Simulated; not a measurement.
# Co2Bi2, r2SCAN: a self-consistent calculation at fixed positions

Program: an electronic-structure code (development build), plane waves with its own PAW datasets. The cell is a known structure type with other elements put in, at an estimated volume. It was generated, and needn't be a real material.

## Input

Lengths are in Å, energies in eV and positions fractional. Keys for the starting density, mixing and convergence are left out.

```yaml
crystal:
  lattice:
    - [9.185434, 0.0, 0.0]
    - [0.0, 6.245441, 0.0]
    - [0.0, 0.0, 5.326489]
  atoms:
    - { symbol: Co, position: [0.0, 0.5, 0.683] }
    - { symbol: Co, position: [0.5, 0.0, 0.317] }
    - { symbol: Bi, position: [0.0, 0.0, 0.068] }
    - { symbol: Bi, position: [0.5, 0.5, 0.932] }
kpoints:
  mp_grid: { grid: [2, 3, 4], shift: [0.0, 0.0, 0.0] }
magnetization:
  spin_polarized: false
scf:
  occupations: { method: cold, width: 0.0701 }
  lower_state_search: "off"
hamiltonian:
  pseudopotentials: { kind: paw }
  xc: r2scan
basis:
  ecutwfc: 500
```

## Result

- Free energy: -35068.5037 eV per cell, -8767.1259 eV per atom (its zero depends on the PAW datasets)
- Energy extrapolated to zero smearing: -35068.4989 eV per cell
- Valence electrons: 64
- k-points at the start of the run: 12
- Spin: not polarised

Electrons near each atom are the smooth valence density's integral over a sphere (radii in Å: Co 1.39, Bi 1.40). The spheres may overlap, only waves up to 11 Å⁻¹ are summed, and the values aren't ionic charges.

| Atom | Electrons |
|---|---|
| Co 1 | 15.66 |
| Co 2 | 15.66 |
| Bi 3 | 12.56 |
| Bi 4 | 12.56 |

Long-wave Fourier components of the smooth valence density, as its integral over the cell times exp(-iG·r), in electrons:

| h k l | d, Å | Re | Im |
|---|---|---|---|
| 0 0 1 | 5.327 | 9.37 | 0.00 |
| 1 1 0 | 5.165 | -6.74 | 0.00 |
| 1 -1 0 | 5.165 | -6.74 | 0.00 |
| 1 0 1 | 4.608 | 0.00 | 17.7 |
| 1 0 -1 | 4.608 | 0.00 | -17.7 |
| 2 0 0 | 4.593 | 51.2 | 0.00 |
| 0 1 1 | 4.053 | 0.00 | -34.1 |
| 0 1 -1 | 4.053 | 0.00 | 34.1 |
| 1 1 1 | 3.708 | 28.2 | 0.00 |
| 1 1 -1 | 3.708 | 28.2 | 0.00 |
| 1 -1 1 | 3.708 | 28.2 | 0.00 |
| 1 -1 -1 | 3.708 | 28.2 | 0.00 |
| 2 0 1 | 3.478 | 5.67 | 0.00 |
| 2 0 -1 | 3.478 | 5.67 | 0.00 |

This state isn't known to be the ground state.
